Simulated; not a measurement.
# B13Fe, r2SCAN: a self-consistent calculation at fixed positions

Program: an electronic-structure code (development build), plane waves with its own PAW datasets. The cell is a known structure type with other elements put in, at an estimated volume. It was generated, and needn't be a real material.

## Input

Lengths are in Å, energies in eV and positions fractional. Keys for the starting density, mixing and convergence are left out.

```yaml
crystal:
  lattice:
    - [2.844085, 2.974865, 3.158587]
    - [2.844085, -2.974865, 3.158587]
    - [2.400103, 0.0, -3.158587]
  atoms:
    - { symbol: B, position: [0.0, 0.0, 0.0] }
    - { symbol: Fe, position: [0.0, 0.0, 0.5] }
    - { symbol: B, position: [0.61406, 0.61406, 0.93392] }
    - { symbol: B, position: [0.38594, 0.38594, 0.06608] }
    - { symbol: B, position: [0.22002, 0.22002, 0.37074] }
    - { symbol: B, position: [0.77998, 0.77998, 0.62926] }
    - { symbol: B, position: [0.37112, 0.78158, 0.3187] }
    - { symbol: B, position: [0.21842, 0.62888, 0.6813] }
    - { symbol: B, position: [0.62888, 0.21842, 0.6813] }
    - { symbol: B, position: [0.78158, 0.37112, 0.3187] }
    - { symbol: B, position: [0.3544, 0.9965, 0.8023] }
    - { symbol: B, position: [0.0035, 0.6456, 0.1977] }
    - { symbol: B, position: [0.6456, 0.0035, 0.1977] }
    - { symbol: B, position: [0.9965, 0.3544, 0.8023] }
kpoints:
  mp_grid: { grid: [4, 4, 5], shift: [0.0, 0.0, 0.0] }
magnetization:
  spin_polarized: false
scf:
  occupations: { method: fermi_dirac }
  lower_state_search: "off"
hamiltonian:
  pseudopotentials: { kind: paw }
  xc: r2scan
basis:
  ecutwfc: 500
```

## Result

- Free energy: -6499.8829 eV per cell, -464.2773 eV per atom (its zero depends on the PAW datasets)
- Energy extrapolated to zero smearing: -6499.8073 eV per cell
- Valence electrons: 55
- k-points at the start of the run: 27
- Spin: not polarised

Electrons near each atom are the smooth valence density's integral over a sphere (radii in Å: B 1.15, Fe 1.40). The spheres may overlap, only waves up to 11 Å⁻¹ are summed, and the values aren't ionic charges.

| Atom | Electrons |
|---|---|
| B 1 | 3.16 |
| Fe 2 | 18.08 |
| B 3 | 2.88 |
| B 4 | 2.88 |
| B 5 | 2.87 |
| B 6 | 2.87 |
| B 7 | 2.86 |
| B 8 | 2.86 |
| B 9 | 2.86 |
| B 10 | 2.86 |
| B 11 | 2.94 |
| B 12 | 2.94 |
| B 13 | 2.94 |
| B 14 | 2.94 |

Long-wave Fourier components of the smooth valence density, as its integral over the cell times exp(-iG·r), in electrons:

| h k l | d, Å | Re | Im |
|---|---|---|---|
| 1 0 0 | 4.846 | 13.1 | 0.00 |
| 0 1 0 | 4.846 | 13.1 | 0.00 |
| 1 1 0 | 4.176 | 12.1 | 0.00 |
| 0 0 1 | 3.897 | -11.1 | 0.00 |
| 1 0 -1 | 3.212 | -11.9 | 0.00 |
| 0 1 -1 | 3.212 | -11.9 | 0.00 |
| 1 1 -1 | 3.159 | -11.2 | 0.00 |
| 1 -1 0 | 2.975 | 10.4 | 0.00 |
| 0 1 1 | 2.888 | -11.2 | 0.00 |
| 1 0 1 | 2.888 | -11.2 | 0.00 |
| 1 1 1 | 2.616 | -9.35 | 0.00 |
| 1 2 0 | 2.521 | 9.62 | 0.00 |
| 2 1 0 | 2.521 | 9.62 | 0.00 |
| 2 0 0 | 2.423 | 9.19 | 0.00 |

This state isn't known to be the ground state.
